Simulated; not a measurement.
# Rh3V, PBE: a self-consistent calculation at fixed positions

Program: an electronic-structure code (development build), plane waves with its own PAW datasets. The cell is a known structure type with other elements put in, at an estimated volume. It was generated, and needn't be a real material.

## Input

Lengths are in Å, energies in eV and positions fractional. Keys for the starting density, mixing and convergence are left out.

```yaml
crystal:
  lattice:
    - [3.789884, 0.0, 0.0]
    - [0.0, 3.789884, 0.0]
    - [0.0, 0.0, 3.789884]
  atoms:
    - { symbol: Rh, position: [0.0, 0.5, 0.5] }
    - { symbol: Rh, position: [0.5, 0.0, 0.5] }
    - { symbol: Rh, position: [0.5, 0.5, 0.0] }
    - { symbol: V, position: [0.0, 0.0, 0.0] }
kpoints:
  mp_grid: { grid: [5, 5, 5], shift: [0.0, 0.0, 0.0] }
magnetization:
  spin_polarized: false
scf:
  occupations: { method: tetrahedron }
  lower_state_search: "off"
hamiltonian:
  pseudopotentials: { kind: paw }
  xc: pbe
basis:
  ecutwfc: 420
```

## Result

- Free energy: -22122.6130 eV per cell, -5530.6533 eV per atom (its zero depends on the PAW datasets)
- Valence electrons: 64
- k-points at the start of the run: 10
- Spin: not polarised

Electrons near each atom are the smooth valence density's integral over a sphere (radii in Å: Rh 1.40, V 1.40). The spheres may overlap, only waves up to 11 Å⁻¹ are summed, and the values aren't ionic charges.

| Atom | Electrons |
|---|---|
| Rh 1 | 16.50 |
| Rh 2 | 16.50 |
| Rh 3 | 16.50 |
| V 4 | 12.36 |

Long-wave Fourier components of the smooth valence density, as its integral over the cell times exp(-iG·r), in electrons:

| h k l | d, Å | Re | Im |
|---|---|---|---|
| 0 0 1 | 3.790 | -2.97 | 0.00 |
| 0 1 0 | 3.790 | -2.97 | 0.00 |
| 1 0 0 | 3.790 | -2.97 | 0.00 |
| 0 1 1 | 2.680 | -2.05 | 0.00 |
| 0 1 -1 | 2.680 | -2.05 | 0.00 |
| 1 0 1 | 2.680 | -2.05 | 0.00 |
| 1 0 -1 | 2.680 | -2.05 | 0.00 |
| 1 1 0 | 2.680 | -2.05 | 0.00 |
| 1 -1 0 | 2.680 | -2.05 | 0.00 |
| 1 1 1 | 2.188 | 28.9 | 0.00 |
| 1 1 -1 | 2.188 | 28.9 | 0.00 |
| 1 -1 1 | 2.188 | 28.9 | 0.00 |
| 1 -1 -1 | 2.188 | 28.9 | 0.00 |
| 0 0 2 | 1.895 | 23.5 | 0.00 |

This state isn't known to be the ground state.
